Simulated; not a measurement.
# KBr, LDA: a self-consistent calculation at fixed positions

Program: an electronic-structure code (development build), plane waves with its own PAW datasets. The cell matches entry 9008650 of the Crystallography Open Database, at 1.022 times its volume per atom.

## Input

Lengths are in Å, energies in eV and positions fractional. Keys for the starting density, mixing and convergence are left out.

```yaml
crystal:
  lattice:
    - [0.0, 3.32407777, 3.32407777]
    - [3.32407777, 0.0, 3.32407777]
    - [3.32407777, 3.32407777, 0.0]
  atoms:
    - { symbol: K, position: [0.0, 0.0, 0.0] }
    - { symbol: Br, position: [0.5, 0.5, 0.5] }
kpoints:
  mp_grid: { grid: [5, 5, 5], shift: [0.0, 0.0, 0.0] }
magnetization:
  spin_polarized: false
scf:
  occupations: { method: fermi_dirac }
  lower_state_search: "off"
hamiltonian:
  pseudopotentials: { kind: paw }
  xc: lda
basis:
  ecutwfc: 420
```

## Result

- Free energy: -4193.5793 eV per cell, -2096.7897 eV per atom (its zero depends on the PAW datasets)
- Energy extrapolated to zero smearing: -4193.5793 eV per cell
- Valence electrons: 16
- k-points at the start of the run: 10
- Spin: not polarised

Electrons near each atom are the smooth valence density's integral over a sphere (radii in Å: K 1.40, Br 1.40). The spheres may overlap, only waves up to 11 Å⁻¹ are summed, and the values aren't ionic charges.

| Atom | Electrons |
|---|---|
| K 1 | 7.81 |
| Br 2 | 6.07 |

Long-wave Fourier components of the smooth valence density, as its integral over the cell times exp(-iG·r), in electrons:

| h k l | d, Å | Re | Im |
|---|---|---|---|
| 0 0 1 | 3.838 | 1.89 | 0.00 |
| 0 1 0 | 3.838 | 1.89 | 0.00 |
| 1 0 0 | 3.838 | 1.89 | 0.00 |
| 1 1 1 | 3.838 | 1.89 | 0.00 |
| 0 1 1 | 3.324 | 8.94 | 0.00 |
| 1 0 1 | 3.324 | 8.94 | 0.00 |
| 1 1 0 | 3.324 | 8.94 | 0.00 |
| 1 2 1 | 2.350 | 5.35 | 0.00 |
| 2 1 1 | 2.350 | 5.35 | 0.00 |
| 0 1 -1 | 2.350 | 5.35 | 0.00 |
| 1 0 -1 | 2.350 | 5.35 | 0.00 |
| 1 1 2 | 2.350 | 5.35 | 0.00 |
| 1 -1 0 | 2.350 | 5.35 | 0.00 |
| 0 1 2 | 2.005 | 2.21 | 0.00 |

This state isn't known to be the ground state.
